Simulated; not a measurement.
# ZrCs2F6, a composed functional: a self-consistent calculation at fixed positions

Program: an electronic-structure code (development build), plane waves with its own PAW datasets. The cell is a crystal's, with a point defect. It was generated, and needn't be a real material.

## Input

Lengths are in Å, energies in eV and positions fractional. Keys for the starting density, mixing and convergence are left out.

```yaml
crystal:
  lattice:
    - [6.249218, -0.000497, -0.009394]
    - [-3.12504, 5.409733, -0.003333]
    - [-0.007566, -0.007468, 5.028338]
  atoms:
    - { symbol: Zr, position: [0.007227, 0.983721, 0.975911] }
    - { symbol: Cs, position: [0.635553, 0.335092, 0.307961] }
    - { symbol: Cs, position: [0.329169, 0.658273, 0.669172] }
    - { symbol: F, position: [0.136528, 0.83939, 0.222228] }
    - { symbol: F, position: [0.133778, 0.292496, 0.177845] }
    - { symbol: F, position: [0.707563, 0.867357, 0.190325] }
    - { symbol: F, position: [0.875499, 0.155447, 0.768091] }
    - { symbol: F, position: [0.310795, 0.140662, 0.752818] }
    - { symbol: F, position: [0.819892, 0.660457, 0.790901] }
kpoints:
  mp_grid: { grid: [4, 4, 4], shift: [0.0, 0.5, 0.0] }
magnetization:
  spin_polarized: false
scf:
  occupations: { method: fermi_dirac, width: 0.0652 }
  lower_state_search: "off"
hamiltonian:
  pseudopotentials: { kind: paw }
  xc: { exchange: r2scan, correlation: pbe }
basis:
  ecutwfc: 500
```

## Result

- Free energy: -20439.3823 eV per cell, -2271.0425 eV per atom (its zero depends on the PAW datasets)
- Energy extrapolated to zero smearing: -20439.3823 eV per cell
- Valence electrons: 72
- k-points at the start of the run: 32
- Spin: not polarised

Electrons near each atom are the smooth valence density's integral over a sphere (radii in Å: Zr 1.40, Cs 1.40, F 0.96). The spheres may overlap, only waves up to 11 Å⁻¹ are summed, and the values aren't ionic charges.

| Atom | Electrons |
|---|---|
| Zr 1 | 10.88 |
| Cs 2 | 6.71 |
| Cs 3 | 6.70 |
| F 4 | 6.81 |
| F 5 | 6.80 |
| F 6 | 6.80 |
| F 7 | 6.80 |
| F 8 | 6.79 |
| F 9 | 6.79 |

Long-wave Fourier components of the smooth valence density, as its integral over the cell times exp(-iG·r), in electrons:

| h k l | d, Å | Re | Im |
|---|---|---|---|
| 1 -1 0 | 5.412 | 14.8 | -1.76 |
| 1 0 0 | 5.411 | 14.1 | -0.17 |
| 0 1 0 | 5.410 | 13.1 | -0.16 |
| 0 0 1 | 5.028 | 12.6 | 1.89 |
| 1 0 -1 | 3.691 | 12.7 | 1.17 |
| 0 1 -1 | 3.688 | 7.66 | 1.30 |
| 1 -1 -1 | 3.686 | 10.3 | -0.21 |
| 1 -1 1 | 3.682 | 12.5 | 2.19 |
| 0 1 1 | 3.678 | 11.9 | 0.51 |
| 1 0 1 | 3.676 | 11.0 | 1.86 |
| 2 -1 0 | 3.125 | 2.49 | 3.64 |
| 1 -2 0 | 3.124 | 1.66 | 1.31 |
| 1 1 0 | 3.123 | 2.46 | -1.42 |
| 2 -2 0 | 2.706 | -16.8 | -0.73 |

This state isn't known to be the ground state.
